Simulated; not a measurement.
# ClLuO4Bi2, r2SCAN: a self-consistent calculation at fixed positions

Program: an electronic-structure code (development build), plane waves with its own PAW datasets. The cell is a known structure type with other elements put in, at an estimated volume, with no exact symmetry. It was generated, and needn't be a real material.

## Input

Lengths are in Å, energies in eV and positions fractional. Keys for the starting density, mixing and convergence are left out.

```yaml
crystal:
  lattice:
    - [3.85588439, 0.00678468, 0.00277875]
    - [0.00678468, 3.88209354, 0.00085515]
    - [0.00643547, 0.00198114, 8.95590612]
  atoms:
    - { symbol: Cl, position: [0.005289, 0.937079, 0.487842], spin: 0.125 }
    - { symbol: Lu, position: [0.016239, 0.997164, 0.013488], spin: 0.125 }
    - { symbol: O, position: [0.497036, 0.015202, 0.852453], spin: 0.125 }
    - { symbol: O, position: [0.091398, 0.516866, 0.862156], spin: 0.125 }
    - { symbol: O, position: [0.576587, 0.974712, 0.146659], spin: 0.125 }
    - { symbol: O, position: [0.992866, 0.502367, 0.14292], spin: 0.125 }
    - { symbol: Bi, position: [0.536701, 0.540266, 0.732287], spin: 0.125 }
    - { symbol: Bi, position: [0.473257, 0.47113, 0.284908], spin: 0.125 }
kpoints:
  mp_grid: { grid: [5, 5, 2], shift: [0.0, 0.5, 0.0] }
magnetization:
  spin_polarized: true
scf:
  occupations: { method: fermi_dirac, width: 0.0965 }
hamiltonian:
  pseudopotentials: { kind: paw }
  xc: r2scan
basis:
  ecutwfc: 500
total_charge: -1.0
```

## Result

- Free energy: -42917.3040 eV per cell, -5364.6630 eV per atom (its zero depends on the PAW datasets)
- Energy extrapolated to zero smearing: -42917.2629 eV per cell
- Valence electrons: 87
- k-points at the start of the run: 26
- Spin: collinear, with every site's spin moment under 0.01 μB

Electrons near each atom are the smooth valence density's integral over a sphere (radii in Å: Cl 1.28, Lu 1.40, O 0.95, Bi 1.40). The spheres may overlap, only waves up to 11 Å⁻¹ are summed, and the values aren't ionic charges.

| Atom | Electrons |
|---|---|
| Cl 1 | 6.25 |
| Lu 2 | 23.11 |
| O 3 | 5.75 |
| O 4 | 5.77 |
| O 5 | 5.76 |
| O 6 | 5.75 |
| Bi 7 | 12.92 |
| Bi 8 | 12.74 |

Long-wave Fourier components of the smooth valence density, as its integral over the cell times exp(-iG·r), in electrons:

| h k l | d, Å | Re | Im |
|---|---|---|---|
| 0 0 1 | 8.956 | 27.1 | -2.34 |
| 0 0 2 | 4.478 | 0.24 | -0.44 |
| 0 1 0 | 3.882 | 4.58 | 3.77 |
| 1 0 0 | 3.856 | 4.63 | -1.78 |
| 0 1 1 | 3.562 | 14.4 | -2.42 |
| 0 1 -1 | 3.561 | 20.5 | 1.14 |
| 1 0 1 | 3.543 | 17.9 | -5.09 |
| 1 0 -1 | 3.540 | 17.1 | 1.16 |
| 0 0 3 | 2.985 | 4.12 | -6.03 |
| 0 1 2 | 2.934 | 34.8 | -3.08 |
| 0 1 -2 | 2.933 | 31.6 | 4.73 |
| 1 0 2 | 2.924 | 40.1 | -7.61 |
| 1 0 -2 | 2.920 | 29.3 | 2.32 |
| 1 1 0 | 2.740 | 16.2 | 3.10 |

This state isn't known to be the ground state.
